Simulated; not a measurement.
# Pt2Sn2, PBE: a self-consistent calculation at fixed positions

Program: an electronic-structure code (development build), plane waves with its own PAW datasets. The cell is strained, with displaced atoms. It was generated, and needn't be a real material.

## Input

Lengths are in Å, energies in eV and positions fractional. Keys for the starting density, mixing and convergence are left out.

```yaml
crystal:
  lattice:
    - [1.981434, 3.464587, 0.033275]
    - [-2.114148, 3.54121, 0.00713]
    - [0.034686, 0.030949, 5.429719]
  atoms:
    - { symbol: Pt, position: [0.026481, 0.94477, 0.00581] }
    - { symbol: Pt, position: [0.018667, 0.933689, 0.517022] }
    - { symbol: Sn, position: [0.409861, 0.30356, 0.270681] }
    - { symbol: Sn, position: [0.623878, 0.607446, 0.800837] }
kpoints:
  mp_grid: { grid: [5, 5, 4], shift: [0.5, 0.5, 0.5] }
magnetization:
  spin_polarized: false
scf:
  occupations: { method: fermi_dirac }
  lower_state_search: "off"
hamiltonian:
  pseudopotentials: { kind: paw }
  xc: pbe
basis:
  ecutwfc: 420
```

## Result

- Free energy: -37095.4128 eV per cell, -9273.8532 eV per atom (its zero depends on the PAW datasets)
- Energy extrapolated to zero smearing: -37095.3920 eV per cell
- Valence electrons: 64
- k-points at the start of the run: 50
- Spin: not polarised

Electrons near each atom are the smooth valence density's integral over a sphere (radii in Å: Pt 1.40, Sn 1.40). The spheres may overlap, only waves up to 11 Å⁻¹ are summed, and the values aren't ionic charges.

| Atom | Electrons |
|---|---|
| Pt 1 | 17.39 |
| Pt 2 | 17.20 |
| Sn 3 | 12.46 |
| Sn 4 | 12.57 |

Long-wave Fourier components of the smooth valence density, as its integral over the cell times exp(-iG·r), in electrons:

| h k l | d, Å | Re | Im |
|---|---|---|---|
| 0 0 1 | 5.429 | 2.18 | 0.60 |
| 0 1 0 | 3.593 | 12.9 | 6.39 |
| 1 1 0 | 3.501 | 22.8 | 5.67 |
| 1 0 0 | 3.477 | 10.1 | -1.97 |
| 0 1 -1 | 3.004 | 11.4 | 4.58 |
| 0 1 1 | 2.989 | -14.0 | -0.75 |
| 1 1 1 | 2.958 | 15.9 | -1.34 |
| 1 0 1 | 2.951 | -10.4 | 3.81 |
| 1 1 -1 | 2.926 | -14.0 | -8.09 |
| 1 0 -1 | 2.906 | 8.44 | -0.26 |
| 0 0 2 | 2.715 | 6.34 | 3.57 |
| 0 1 -2 | 2.172 | 18.8 | 12.9 |
| 0 1 2 | 2.160 | 18.7 | 2.63 |
| 1 1 2 | 2.158 | 17.1 | 0.65 |

This state isn't known to be the ground state.
